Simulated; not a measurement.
# CH4, PBE: a self-consistent calculation at fixed positions

Program: an electronic-structure code (development build), plane waves with its own PAW datasets. The system is an isolated atom, molecule or cluster in a periodic box.

## Input

Lengths are in Å, energies in eV and positions fractional. Keys for the starting density, mixing and convergence are left out.

```yaml
crystal:
  lattice:
    - [10.814045, 0.0, 0.0]
    - [0.0, 10.783725, 0.0]
    - [0.0, 0.0, 10.79837]
  atoms:
    - { symbol: C, position: [0.509691718, 0.489552151, 0.512005042] }
    - { symbol: H, position: [0.476721793, 0.432970646, 0.56761654] }
    - { symbol: H, position: [0.56824331, 0.567029354, 0.55847559] }
    - { symbol: H, position: [0.560585184, 0.437752849, 0.43238346] }
    - { symbol: H, position: [0.43175669, 0.533432025, 0.461877498] }
kpoints:
  mp_grid: { grid: [1, 1, 1], shift: [0.0, 0.0, 0.0] }
magnetization:
  spin_polarized: false
scf:
  occupations: { method: fixed }
  lower_state_search: "off"
hamiltonian:
  pseudopotentials: { kind: paw }
  xc: pbe
basis:
  ecutwfc: 420
```

## Result

- Free energy: -314.8934 eV per cell, -62.9787 eV per atom (its zero depends on the PAW datasets)
- Valence electrons: 8
- k-points at the start of the run: 1
- Spin: not polarised

Electrons near each atom are the smooth valence density's integral over a sphere (radii in Å: C 1.06, H 0.66). The spheres may overlap, only waves up to 11 Å⁻¹ are summed, and the values aren't ionic charges.

| Atom | Electrons |
|---|---|
| C 1 | 4.62 |
| H 2 | 1.11 |
| H 3 | 0.79 |
| H 4 | 0.79 |
| H 5 | 0.85 |

Long-wave Fourier components of the smooth valence density, as its integral over the cell times exp(-iG·r), in electrons:

| h k l | d, Å | Re | Im |
|---|---|---|---|
| 1 0 0 | 10.814 | -7.45 | 0.46 |
| 0 0 1 | 10.798 | -7.44 | 0.41 |
| 0 1 0 | 10.784 | -7.44 | -0.41 |
| 1 0 1 | 7.641 | 6.89 | -0.81 |
| 1 0 -1 | 7.641 | 6.98 | -0.01 |
| 1 1 0 | 7.636 | 6.95 | 0.01 |
| 1 -1 0 | 7.636 | 6.91 | -0.82 |
| 0 1 1 | 7.630 | 6.88 | 0.00 |
| 0 1 -1 | 7.630 | 6.98 | 0.74 |
| 1 1 1 | 6.235 | -6.40 | 0.23 |
| 1 1 -1 | 6.235 | -6.57 | -0.25 |
| 1 -1 1 | 6.235 | -6.43 | 1.23 |
| 1 -1 -1 | 6.235 | -6.45 | 0.25 |
| 2 0 0 | 5.407 | 6.01 | -0.77 |

This state isn't known to be the ground state.
